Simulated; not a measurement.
# Ni6Si6La3, r2SCAN: a self-consistent calculation at fixed positions

Program: an electronic-structure code (development build), plane waves with its own PAW datasets. The cell is a slab in vacuum. It was generated, and needn't be a real material.

## Input

Lengths are in Å, energies in eV and positions fractional. Keys for the starting density, mixing and convergence are left out.

```yaml
crystal:
  lattice:
    - [5.606508, 0.0, 0.0]
    - [1.427007, 3.703992, 0.0]
    - [0.0, 0.0, 27.10711338]
  atoms:
    - { symbol: Ni, position: [0.533006, 0.728756, 0.31357083] }
    - { symbol: Ni, position: [0.798382, 0.572908, 0.44777293] }
    - { symbol: Ni, position: [0.056517, 0.40145, 0.58490575] }
    - { symbol: Ni, position: [0.669036, 0.1399, 0.38248744] }
    - { symbol: Ni, position: [0.929663, 0.97584, 0.5156349] }
    - { symbol: Ni, position: [0.187551, 0.819938, 0.65296427] }
    - { symbol: Si, position: [0.31973, 0.340083, 0.32925046] }
    - { symbol: Si, position: [0.586346, 0.166157, 0.46449181] }
    - { symbol: Si, position: [0.846666, 0.010445, 0.60106871] }
    - { symbol: Si, position: [0.882522, 0.538344, 0.36479239] }
    - { symbol: Si, position: [0.13186, 0.383369, 0.49774842] }
    - { symbol: Si, position: [0.403628, 0.210575, 0.63373565] }
    - { symbol: La, position: [0.231092, 0.854431, 0.41611809] }
    - { symbol: La, position: [0.488321, 0.703264, 0.54988602] }
    - { symbol: La, position: [0.756628, 0.535104, 0.68642917] }
kpoints:
  mp_grid: { grid: [4, 5, 1], shift: [0.0, 0.0, 0.0] }
magnetization:
  spin_polarized: false
scf:
  occupations: { method: gaussian, width: 0.021 }
  lower_state_search: "off"
hamiltonian:
  pseudopotentials: { kind: paw }
  xc: r2scan
efield:
  axis: 3
  dipole_correction: true
basis:
  ecutwfc: 500
```

## Result

- Free energy: -57706.3408 eV per cell, -3847.0894 eV per atom (its zero depends on the PAW datasets)
- Energy extrapolated to zero smearing: -57706.3392 eV per cell
- Valence electrons: 165
- k-points at the start of the run: 11
- Spin: not polarised

Electrons near each atom are the smooth valence density's integral over a sphere (radii in Å: Ni 1.38, Si 1.40, La 1.40). The spheres may overlap, only waves up to 11 Å⁻¹ are summed, and the values aren't ionic charges.

| Atom | Electrons |
|---|---|
| Ni 1 | 17.59 |
| Ni 2 | 18.14 |
| Ni 3 | 18.04 |
| Ni 4 | 18.00 |
| Ni 5 | 18.07 |
| Ni 6 | 17.81 |
| Si 7 | 3.41 |
| Si 8 | 3.83 |
| Si 9 | 3.78 |
| Si 10 | 3.64 |
| Si 11 | 3.83 |
| Si 12 | 3.66 |
| La 13 | 8.38 |
| La 14 | 8.37 |
| La 15 | 8.24 |

Long-wave Fourier components of the smooth valence density, as its integral over the cell times exp(-iG·r), in electrons:

| h k l | d, Å | Re | Im |
|---|---|---|---|
| 0 0 1 | 27.107 | -123 | -3.01 |
| 0 0 2 | 13.554 | 34.9 | 2.20 |
| 0 0 3 | 9.036 | 25.3 | 0.92 |
| 0 0 4 | 6.777 | -26.2 | -1.27 |
| 0 0 5 | 5.421 | -1.77 | -2.11 |
| 1 0 0 | 5.232 | 10.6 | 18.0 |
| 1 0 1 | 5.137 | 3.50 | 13.4 |
| 1 0 -1 | 5.137 | -38.9 | -45.4 |
| 1 0 2 | 4.881 | -3.37 | -19.6 |
| 1 0 -2 | 4.881 | 60.3 | 45.1 |
| 1 0 3 | 4.527 | 0.80 | -0.71 |
| 1 0 -3 | 4.527 | -51.7 | -22.8 |
| 0 0 6 | 4.518 | 13.5 | 3.17 |
| 1 0 4 | 4.141 | -1.21 | 20.3 |

This state isn't known to be the ground state.
